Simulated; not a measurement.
# YbPb3, a composed functional: a self-consistent calculation at fixed positions

Program: an electronic-structure code (development build), plane waves with its own PAW datasets. The cell is a crystal's, with a point defect. It was generated, and needn't be a real material.

## Input

Lengths are in Å, energies in eV and positions fractional. Keys for the starting density, mixing and convergence are left out.

```yaml
crystal:
  lattice:
    - [4.855637, -0.038543, -0.022689]
    - [-0.038543, 4.867031, -0.02119]
    - [-0.022689, -0.02119, 4.86933]
  atoms:
    - { symbol: Yb, position: [0.020086, 0.514455, 0.552047] }
    - { symbol: Pb, position: [0.459195, 0.974168, 0.509861] }
    - { symbol: Pb, position: [0.497227, 0.461269, 0.0641] }
    - { symbol: Pb, position: [0.967833, 0.999892, 0.987078] }
kpoints:
  mp_grid: { grid: [4, 4, 4], shift: [0.5, 0.5, 0.5] }
magnetization:
  spin_polarized: false
scf:
  occupations: { method: fermi_dirac, width: 0.0159 }
  lower_state_search: standard
hamiltonian:
  pseudopotentials: { kind: paw }
  xc: { exchange: r2scan, correlation: pbesol }
basis:
  ecutwfc: 500
```

## Result

- Free energy: -49624.9844 eV per cell, -12406.2461 eV per atom (its zero depends on the PAW datasets)
- Energy extrapolated to zero smearing: -49624.9843 eV per cell
- Valence electrons: 66
- k-points at the start of the run: 32
- Spin: not polarised

Electrons near each atom are the smooth valence density's integral over a sphere (radii in Å: Yb 1.40, Pb 1.40). The spheres may overlap, only waves up to 11 Å⁻¹ are summed, and the values aren't ionic charges.

| Atom | Electrons |
|---|---|
| Yb 1 | 22.02 |
| Pb 2 | 12.08 |
| Pb 3 | 12.06 |
| Pb 4 | 12.07 |

Long-wave Fourier components of the smooth valence density, as its integral over the cell times exp(-iG·r), in electrons:

| h k l | d, Å | Re | Im |
|---|---|---|---|
| 0 0 1 | 4.869 | -9.28 | 3.84 |
| 0 1 0 | 4.866 | -9.22 | 1.01 |
| 1 0 0 | 4.855 | 9.46 | -3.32 |
| 1 -1 0 | 3.465 | -9.45 | -0.37 |
| 0 1 -1 | 3.457 | 10.5 | -3.63 |
| 1 0 -1 | 3.454 | -8.47 | -3.29 |
| 0 1 1 | 3.427 | 7.66 | -5.98 |
| 1 0 1 | 3.422 | -7.16 | 15.0 |
| 1 1 0 | 3.410 | -8.37 | 4.29 |
| 1 -1 -1 | 2.824 | 36.0 | 7.72 |
| 1 -1 1 | 2.822 | 34.2 | -7.57 |
| 1 1 -1 | 2.810 | 34.3 | 10.1 |
| 1 1 1 | 2.776 | 33.2 | -4.80 |
| 0 0 2 | 2.434 | 26.9 | -12.7 |

This state isn't known to be the ground state.
